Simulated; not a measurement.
# Sr6Cu4N4, a composed functional +U: a self-consistent calculation at fixed positions

Program: an electronic-structure code (development build), plane waves with its own PAW datasets. The cell is a known structure type with other elements put in, at an estimated volume. It was generated, and needn't be a real material.

## Input

Lengths are in Å, energies in eV and positions fractional. Keys for the starting density, mixing and convergence are left out.

```yaml
crystal:
  lattice:
    - [8.819467, 0.0, 0.0]
    - [0.0, 3.791629, 0.0]
    - [-3.593093, 0.0, 8.708873]
  atoms:
    - { symbol: Sr, position: [0.3165, 0.25, 0.9442] }
    - { symbol: Sr, position: [0.6835, 0.75, 0.0558] }
    - { symbol: Sr, position: [0.5202, 0.25, 0.6701] }
    - { symbol: Sr, position: [0.4798, 0.75, 0.3299] }
    - { symbol: Sr, position: [0.1175, 0.25, 0.3522] }
    - { symbol: Sr, position: [0.8825, 0.75, 0.6478] }
    - { symbol: Cu, position: [0.758, 0.25, 0.3485] }
    - { symbol: Cu, position: [0.242, 0.75, 0.6515] }
    - { symbol: Cu, position: [0.9155, 0.25, 0.9441] }
    - { symbol: Cu, position: [0.0845, 0.75, 0.0559] }
    - { symbol: "N", position: [0.6804, 0.25, 0.5108] }
    - { symbol: "N", position: [0.3196, 0.75, 0.4892] }
    - { symbol: "N", position: [0.5733, 0.25, 0.1784] }
    - { symbol: "N", position: [0.4267, 0.75, 0.8216] }
kpoints:
  mp_grid: { grid: [3, 5, 2], shift: [0.5, 0.5, 0.5] }
magnetization:
  spin_polarized: false
scf:
  occupations: { method: methfessel_paxton, width: 0.0296 }
  lower_state_search: "off"
hamiltonian:
  pseudopotentials: { kind: paw }
  xc: { exchange: { rpw86: 0.56, pbe: 0.44 }, correlation: pbe }
  hubbard:
    projectors: all-electron-ortho-atomic
    sites: [{ species: Cu, l: d, u_eff: 3.23 }]
basis:
  ecutwfc: 420
```

## Result

- Free energy: -49503.8556 eV per cell, -3535.9897 eV per atom (its zero depends on the PAW datasets)
- Energy extrapolated to zero smearing: -49503.8553 eV per cell
- Valence electrons: 156
- k-points at the start of the run: 9
- Spin: not polarised

Electrons near each atom are the smooth valence density's integral over a sphere (radii in Å: Sr 1.40, Cu 1.40, N 1.02). The spheres may overlap, only waves up to 11 Å⁻¹ are summed, and the values aren't ionic charges.

| Atom | Electrons |
|---|---|
| Sr 1 | 8.17 |
| Sr 2 | 8.17 |
| Sr 3 | 8.17 |
| Sr 4 | 8.17 |
| Sr 5 | 8.11 |
| Sr 6 | 8.11 |
| Cu 7 | 19.19 |
| Cu 8 | 19.19 |
| Cu 9 | 18.43 |
| Cu 10 | 18.43 |
| N 11 | 4.75 |
| N 12 | 4.75 |
| N 13 | 4.82 |
| N 14 | 4.82 |

Eigenvalues of the Hubbard occupation matrices (for one spin):

- Cu 7 3d: 0.94 0.94 0.99 0.99 0.99
- Cu 8 3d: 0.94 0.94 0.99 0.99 0.99
- Cu 9 3d: 0.99 0.99 0.99 0.99 0.99
- Cu 10 3d: 0.99 0.99 0.99 0.99 0.99

Long-wave Fourier components of the smooth valence density, as its integral over the cell times exp(-iG·r), in electrons:

| h k l | d, Å | Re | Im |
|---|---|---|---|
| 0 0 1 | 8.709 | 5.19 | 0.00 |
| 1 0 0 | 8.153 | 8.83 | 0.00 |
| 1 0 -1 | 7.562 | 2.04 | 0.00 |
| 1 0 1 | 5.066 | 42.2 | 0.00 |
| 1 0 -2 | 4.647 | 43.2 | 0.00 |
| 2 0 -1 | 4.391 | 51.3 | 0.00 |
| 0 0 2 | 4.354 | 17.2 | 0.00 |
| 2 0 0 | 4.076 | -11.9 | 0.00 |
| 2 0 -2 | 3.781 | 25.6 | 0.00 |
| 0 1 1 | 3.476 | -16.2 | 0.00 |
| 0 1 -1 | 3.476 | 16.2 | 0.00 |
| 1 1 0 | 3.438 | 41.2 | 0.00 |
| 1 -1 0 | 3.438 | -41.2 | 0.00 |
| 1 1 -1 | 3.389 | -10.8 | 0.00 |

This state isn't known to be the ground state.
